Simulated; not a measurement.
# Si4Gd2, r2SCAN: a self-consistent calculation at fixed positions

Program: an electronic-structure code (development build), plane waves with its own PAW datasets. The cell is a known structure type with other elements put in, at an estimated volume. It was generated, and needn't be a real material.

## Input

Lengths are in Å, energies in eV and positions fractional. Keys for the starting density, mixing and convergence are left out.

```yaml
crystal:
  lattice:
    - [7.658042, 0.0, 0.0]
    - [-1.914511, 3.316032, 0.0]
    - [0.0, 0.0, 4.128163]
  atoms:
    - { symbol: Si, position: [0.16665, 0.6667, 0.5] }
    - { symbol: Si, position: [0.66665, 0.6667, 0.5] }
    - { symbol: Si, position: [0.3333, 0.3333, 0.5] }
    - { symbol: Si, position: [0.8333, 0.3333, 0.5] }
    - { symbol: Gd, position: [0.0, 0.0, 0.0], spin: 7.0 }
    - { symbol: Gd, position: [0.5, 0.0, 0.0], spin: -7.0 }
kpoints:
  mp_grid: { grid: [3, 5, 4], shift: [0.5, 0.0, 0.5] }
magnetization:
  spin_polarized: true
scf:
  occupations: { method: fermi_dirac }
hamiltonian:
  pseudopotentials: { kind: paw }
  xc: r2scan
basis:
  ecutwfc: 500
```

## Result

- Free energy: -21251.4852 eV per cell, -3541.9142 eV per atom (its zero depends on the PAW datasets)
- Energy extrapolated to zero smearing: -21251.4347 eV per cell
- Valence electrons: 52
- k-points at the start of the run: 16
- Spin: collinear
- Total spin moment of the cell: about 0.0 μB

Electrons near each atom are the smooth valence density's integral over a sphere (radii in Å: Si 1.40, Gd 1.40). The spheres may overlap, only waves up to 11 Å⁻¹ are summed, and the values aren't ionic charges. The spin moments are the program's own, from other spheres that don't overlap.

| Atom | Electrons | Spin moment, μB |
|---|---|---|
| Si 1 | 4.00 | -0.02 |
| Si 2 | 4.00 | 0.02 |
| Si 3 | 4.00 | 0.02 |
| Si 4 | 4.00 | -0.02 |
| Gd 5 | 15.86 | 7.06 |
| Gd 6 | 15.86 | -7.06 |

Long-wave Fourier components of the smooth valence density, as its integral over the cell times exp(-iG·r), in electrons:

| h k l | d, Å | Re | Im |
|---|---|---|---|
| 0 0 1 | 4.128 | 17.8 | 0.00 |
| 0 1 0 | 3.316 | 19.7 | 0.00 |
| 2 -1 0 | 3.316 | 19.7 | 0.00 |
| 2 0 0 | 3.316 | 19.7 | 0.00 |
| 0 1 1 | 2.585 | 19.3 | 0.00 |
| 0 1 -1 | 2.585 | 19.3 | 0.00 |
| 2 -1 1 | 2.585 | 19.3 | 0.00 |
| 2 -1 -1 | 2.585 | 19.3 | 0.00 |
| 2 0 1 | 2.585 | 19.3 | 0.00 |
| 2 0 -1 | 2.585 | 19.3 | 0.00 |
| 0 0 2 | 2.064 | 13.8 | 0.00 |
| 2 -2 0 | 1.915 | 11.8 | 0.00 |
| 2 1 0 | 1.915 | 11.8 | 0.00 |
| 4 -1 0 | 1.915 | 11.8 | 0.00 |

This state isn't known to be the ground state.
